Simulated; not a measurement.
# PbVO3CdF2, PBE: a self-consistent calculation at fixed positions

Program: an electronic-structure code (development build), plane waves with its own PAW datasets. The cell is a stack of two films. It was generated, and needn't be a real material.

## Input

Lengths are in Å, energies in eV and positions fractional. Keys for the starting density, mixing and convergence are left out.

```yaml
crystal:
  lattice:
    - [3.828481, -0.044051, 0.013352]
    - [0.916775, 3.526016, 0.048917]
    - [0.029725, 0.108755, 8.345508]
  atoms:
    - { symbol: Pb, position: [0.500923, 0.24411, 0.358964] }
    - { symbol: V, position: [0.997226, 0.727746, 0.106143] }
    - { symbol: O, position: [0.023261, 0.741615, 0.485433] }
    - { symbol: O, position: [0.008435, 0.232543, 0.17963] }
    - { symbol: O, position: [0.500757, 0.755528, 0.168902] }
    - { symbol: Cd, position: [0.028284, 0.379085, 0.81178] }
    - { symbol: F, position: [0.362607, 0.680854, 0.92124] }
    - { symbol: F, position: [0.695824, 0.035072, 0.731089] }
kpoints:
  mp_grid: { grid: [5, 5, 2], shift: [0.5, 0.0, 0.5] }
magnetization:
  spin_polarized: true
scf:
  occupations: { method: gaussian, width: 0.0392 }
hamiltonian:
  pseudopotentials: { kind: paw }
  xc: pbe
basis:
  ecutwfc: 420
```

## Result

- Free energy: -26389.1761 eV per cell, -3298.6470 eV per atom (its zero depends on the PAW datasets)
- Energy extrapolated to zero smearing: -26389.1757 eV per cell
- Valence electrons: 79
- k-points at the start of the run: 25
- Spin: collinear
- Total spin moment of the cell: about 1.9 μB

Electrons near each atom are the smooth valence density's integral over a sphere (radii in Å: Pb 1.40, V 1.40, O 0.95, Cd 1.40, F 0.96). The spheres may overlap, only waves up to 11 Å⁻¹ are summed, and the values aren't ionic charges. The spin moments are the program's own, from other spheres that don't overlap.

| Atom | Electrons | Spin moment, μB |
|---|---|---|
| Pb 1 | 11.86 | 0.01 |
| V 2 | 12.80 | 1.17 |
| O 3 | 5.38 | 0.20 |
| O 4 | 5.71 | -0.06 |
| O 5 | 5.69 | -0.08 |
| Cd 6 | 18.60 | 0.02 |
| F 7 | 6.71 | 0.04 |
| F 8 | 6.65 | 0.03 |

Long-wave Fourier components of the smooth valence density, as its integral over the cell times exp(-iG·r), in electrons:

| h k l | d, Å | Re | Im |
|---|---|---|---|
| 0 0 1 | 8.343 | 13.1 | -0.73 |
| 0 0 2 | 4.172 | -14.4 | 7.18 |
| 1 0 0 | 3.716 | 14.3 | -2.27 |
| 0 1 0 | 3.535 | -7.92 | -0.74 |
| 1 0 1 | 3.395 | 8.38 | 5.05 |
| 1 0 -1 | 3.394 | 10.7 | -14.6 |
| 0 1 1 | 3.286 | -0.11 | 3.34 |
| 0 1 -1 | 3.225 | -14.4 | 13.4 |
| 1 1 0 | 2.938 | -7.56 | 7.45 |
| 1 1 1 | 2.791 | 4.11 | -18.2 |
| 0 0 3 | 2.781 | -19.1 | -14.9 |
| 1 0 2 | 2.776 | 3.89 | -12.6 |
| 1 0 -2 | 2.774 | -8.33 | 0.97 |
| 1 1 -1 | 2.753 | -5.60 | -3.55 |

This state isn't known to be the ground state.
